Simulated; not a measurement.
# Rh4Bi4, PBE: a self-consistent calculation at fixed positions

Program: an electronic-structure code (development build), plane waves with its own PAW datasets. The cell is disordered. It was generated, and needn't be a real material.

## Input

Lengths are in Å, energies in eV and positions fractional. Keys for the starting density, mixing and convergence are left out.

```yaml
crystal:
  lattice:
    - [5.702933, -1.286222, 0.130485]
    - [-0.709588, 5.581947, -0.262816]
    - [-0.208031, -0.615731, 5.401377]
  atoms:
    - { symbol: Rh, position: [0.413966, 0.985518, 0.416039] }
    - { symbol: Rh, position: [0.982764, 0.007239, 0.234717] }
    - { symbol: Rh, position: [0.025476, 0.582204, 0.523152] }
    - { symbol: Rh, position: [0.344836, 0.914886, 0.907411] }
    - { symbol: Bi, position: [0.794704, 0.955911, 0.705636] }
    - { symbol: Bi, position: [0.157643, 0.399125, 0.950674] }
    - { symbol: Bi, position: [0.61881, 0.394283, 0.796459] }
    - { symbol: Bi, position: [0.573993, 0.569786, 0.300492] }
kpoints:
  mp_grid: { grid: [4, 4, 4], shift: [0.0, 0.0, 0.0] }
magnetization:
  spin_polarized: false
scf:
  occupations: { method: fermi_dirac }
  lower_state_search: "off"
hamiltonian:
  pseudopotentials: { kind: paw }
  xc: pbe
basis:
  ecutwfc: 420
```

## Result

- Free energy: -75192.2393 eV per cell, -9399.0299 eV per atom (its zero depends on the PAW datasets)
- Energy extrapolated to zero smearing: -75192.1092 eV per cell
- Valence electrons: 128
- k-points at the start of the run: 36
- Spin: not polarised

Electrons near each atom are the smooth valence density's integral over a sphere (radii in Å: Rh 1.40, Bi 1.40). The spheres may overlap, only waves up to 11 Å⁻¹ are summed, and the values aren't ionic charges.

| Atom | Electrons |
|---|---|
| Rh 1 | 16.19 |
| Rh 2 | 16.09 |
| Rh 3 | 16.12 |
| Rh 4 | 16.19 |
| Bi 5 | 13.06 |
| Bi 6 | 13.01 |
| Bi 7 | 13.12 |
| Bi 8 | 13.02 |

Long-wave Fourier components of the smooth valence density, as its integral over the cell times exp(-iG·r), in electrons:

| h k l | d, Å | Re | Im |
|---|---|---|---|
| 1 0 0 | 5.489 | -1.36 | -5.43 |
| 0 0 1 | 5.370 | -5.68 | 3.41 |
| 0 1 0 | 5.226 | 10.7 | 9.19 |
| 1 -1 0 | 4.673 | -5.04 | -5.44 |
| 0 1 -1 | 4.086 | -4.04 | -4.61 |
| 1 0 -1 | 3.930 | 1.94 | -7.52 |
| 1 0 1 | 3.753 | -7.21 | -14.2 |
| 1 -1 1 | 3.722 | 10.4 | -8.16 |
| 0 1 1 | 3.477 | 4.93 | -17.0 |
| 1 -1 -1 | 3.357 | 8.19 | 24.3 |
| 1 1 0 | 3.265 | -1.59 | -6.17 |
| 1 1 -1 | 2.962 | 20.9 | -0.58 |
| 2 -1 0 | 2.871 | 6.18 | 38.5 |
| 1 -2 0 | 2.756 | -5.43 | 9.81 |

This state isn't known to be the ground state.
